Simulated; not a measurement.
# Ni4Cu4Cd4I4, r2SCAN: a self-consistent calculation at fixed positions

Program: an electronic-structure code (development build), plane waves with its own PAW datasets. The cell is a known structure type with other elements put in, at an estimated volume. It was generated, and needn't be a real material.

## Input

Lengths are in Å, energies in eV and positions fractional. Keys for the starting density, mixing and convergence are left out.

```yaml
crystal:
  lattice:
    - [6.910201, 0.0, 0.0]
    - [0.0, 8.028192, 0.0]
    - [0.0, 0.0, 6.727882]
  atoms:
    - { symbol: Ni, position: [0.1095, 0.1548, 0.3008] }
    - { symbol: Ni, position: [0.8905, 0.8452, 0.8008] }
    - { symbol: Ni, position: [0.3905, 0.6548, 0.8008] }
    - { symbol: Ni, position: [0.6095, 0.3452, 0.3008] }
    - { symbol: Cu, position: [0.4189, 0.1336, 0.3874] }
    - { symbol: Cu, position: [0.5811, 0.8664, 0.8874] }
    - { symbol: Cu, position: [0.0811, 0.6336, 0.8874] }
    - { symbol: Cu, position: [0.9189, 0.3664, 0.3874] }
    - { symbol: Cd, position: [0.0283, 0.0423, 0.0] }
    - { symbol: Cd, position: [0.9717, 0.9577, 0.5] }
    - { symbol: Cd, position: [0.4717, 0.5423, 0.5] }
    - { symbol: Cd, position: [0.5283, 0.4577, 0.0] }
    - { symbol: I, position: [0.4069, 0.1287, 0.7765] }
    - { symbol: I, position: [0.5931, 0.8713, 0.2765] }
    - { symbol: I, position: [0.0931, 0.6287, 0.2765] }
    - { symbol: I, position: [0.9069, 0.3713, 0.7765] }
kpoints:
  mp_grid: { grid: [3, 3, 3], shift: [0.0, 0.0, 0.0] }
magnetization:
  spin_polarized: false
scf:
  occupations: { method: fermi_dirac }
  lower_state_search: "off"
hamiltonian:
  pseudopotentials: { kind: paw }
  xc: r2scan
basis:
  ecutwfc: 500
```

## Result

- Free energy: -113081.0674 eV per cell, -7067.5667 eV per atom (its zero depends on the PAW datasets)
- Energy extrapolated to zero smearing: -113081.0213 eV per cell
- Valence electrons: 296
- k-points at the start of the run: 8
- Spin: not polarised

Electrons near each atom are the smooth valence density's integral over a sphere (radii in Å: Ni 1.38, Cu 1.40, Cd 1.40, I 1.40). The spheres may overlap, only waves up to 11 Å⁻¹ are summed, and the values aren't ionic charges.

| Atom | Electrons |
|---|---|
| Ni 1 | 17.92 |
| Ni 2 | 17.92 |
| Ni 3 | 17.92 |
| Ni 4 | 17.92 |
| Cu 5 | 18.67 |
| Cu 6 | 18.67 |
| Cu 7 | 18.67 |
| Cu 8 | 18.67 |
| Cd 9 | 18.91 |
| Cd 10 | 18.91 |
| Cd 11 | 18.91 |
| Cd 12 | 18.91 |
| I 13 | 15.15 |
| I 14 | 15.15 |
| I 15 | 15.15 |
| I 16 | 15.15 |

Long-wave Fourier components of the smooth valence density, as its integral over the cell times exp(-iG·r), in electrons:

| h k l | d, Å | Re | Im |
|---|---|---|---|
| 1 1 0 | 5.237 | 21.6 | 0.00 |
| 1 -1 0 | 5.237 | 21.6 | 0.00 |
| 0 1 1 | 5.157 | -44.6 | 31.0 |
| 0 1 -1 | 5.157 | 44.6 | 31.0 |
| 1 1 1 | 4.133 | -15.9 | 9.05 |
| 1 1 -1 | 4.133 | 15.9 | 9.05 |
| 1 -1 1 | 4.133 | -15.9 | 9.05 |
| 1 -1 -1 | 4.133 | 15.9 | 9.05 |
| 0 2 0 | 4.014 | 22.8 | 0.00 |
| 1 2 0 | 3.471 | -94.6 | 0.00 |
| 1 -2 0 | 3.471 | 94.6 | 0.00 |
| 2 0 0 | 3.455 | 116 | 0.00 |
| 0 0 2 | 3.364 | -21.1 | 109 |
| 2 1 0 | 3.174 | 15.7 | 0.00 |

This state isn't known to be the ground state.
